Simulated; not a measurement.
# Fe10Tl6, PBE: a self-consistent calculation at fixed positions

Program: an electronic-structure code (development build), plane waves with its own PAW datasets. The cell is a known structure type with other elements put in, at an estimated volume. It was generated, and needn't be a real material.

## Input

Lengths are in Å, energies in eV and positions fractional. Keys for the starting density, mixing and convergence are left out.

```yaml
crystal:
  lattice:
    - [3.708693, 6.423642, 0.0]
    - [-3.708693, 6.423642, 0.0]
    - [0.0, 0.0, 5.17352]
  atoms:
    - { symbol: Fe, position: [0.33333, 0.33334, 0.0] }
    - { symbol: Fe, position: [0.66666, 0.66667, 0.5] }
    - { symbol: Fe, position: [0.66667, 0.66666, 0.0] }
    - { symbol: Fe, position: [0.33334, 0.33333, 0.5] }
    - { symbol: Fe, position: [0.2265, 0.7735, 0.25] }
    - { symbol: Fe, position: [0.2265, 0.0, 0.75] }
    - { symbol: Fe, position: [0.0, 0.2265, 0.25] }
    - { symbol: Fe, position: [0.7735, 0.2265, 0.75] }
    - { symbol: Fe, position: [0.7735, 0.0, 0.25] }
    - { symbol: Fe, position: [0.0, 0.7735, 0.75] }
    - { symbol: Tl, position: [0.599, 0.401, 0.25] }
    - { symbol: Tl, position: [0.599, 0.0, 0.75] }
    - { symbol: Tl, position: [0.0, 0.599, 0.25] }
    - { symbol: Tl, position: [0.401, 0.599, 0.75] }
    - { symbol: Tl, position: [0.401, 0.0, 0.25] }
    - { symbol: Tl, position: [0.0, 0.401, 0.75] }
kpoints:
  mp_grid: { grid: [3, 3, 4], shift: [0.0, 0.0, 0.0] }
magnetization:
  spin_polarized: false
scf:
  occupations: { method: fermi_dirac }
  lower_state_search: "off"
hamiltonian:
  pseudopotentials: { kind: paw }
  xc: pbe
basis:
  ecutwfc: 420
```

## Result

- Free energy: -113450.7364 eV per cell, -7090.6710 eV per atom (its zero depends on the PAW datasets)
- Energy extrapolated to zero smearing: -113449.9540 eV per cell
- Valence electrons: 238
- k-points at the start of the run: 9
- Spin: not polarised

Electrons near each atom are the smooth valence density's integral over a sphere (radii in Å: Fe 1.40, Tl 1.40). The spheres may overlap, only waves up to 11 Å⁻¹ are summed, and the values aren't ionic charges.

| Atom | Electrons |
|---|---|
| Fe 1 | 15.89 |
| Fe 2 | 15.89 |
| Fe 3 | 15.89 |
| Fe 4 | 15.89 |
| Fe 5 | 15.43 |
| Fe 6 | 15.43 |
| Fe 7 | 15.43 |
| Fe 8 | 15.43 |
| Fe 9 | 15.43 |
| Fe 10 | 15.43 |
| Tl 11 | 11.73 |
| Tl 12 | 11.73 |
| Tl 13 | 11.73 |
| Tl 14 | 11.73 |
| Tl 15 | 11.73 |
| Tl 16 | 11.73 |

Long-wave Fourier components of the smooth valence density, as its integral over the cell times exp(-iG·r), in electrons:

| h k l | d, Å | Re | Im |
|---|---|---|---|
| 1 1 0 | 6.424 | -5.19 | 0.00 |
| 0 1 0 | 6.424 | -5.19 | 0.00 |
| 1 0 0 | 6.424 | -5.19 | 0.00 |
| 1 2 0 | 3.709 | 12.3 | 0.00 |
| 2 1 0 | 3.709 | 12.3 | 0.00 |
| 1 -1 0 | 3.709 | 12.3 | 0.00 |
| 2 2 0 | 3.212 | -21.2 | 0.00 |
| 0 2 0 | 3.212 | -21.2 | 0.00 |
| 2 0 0 | 3.212 | -21.2 | 0.00 |
| 1 2 1 | 3.014 | 9.36 | 0.00 |
| 1 2 -1 | 3.014 | -9.36 | 0.00 |
| 1 -1 1 | 3.014 | 9.36 | 0.00 |
| 1 -1 -1 | 3.014 | -9.36 | 0.00 |
| 2 1 1 | 3.014 | -9.36 | 0.00 |

This state isn't known to be the ground state.
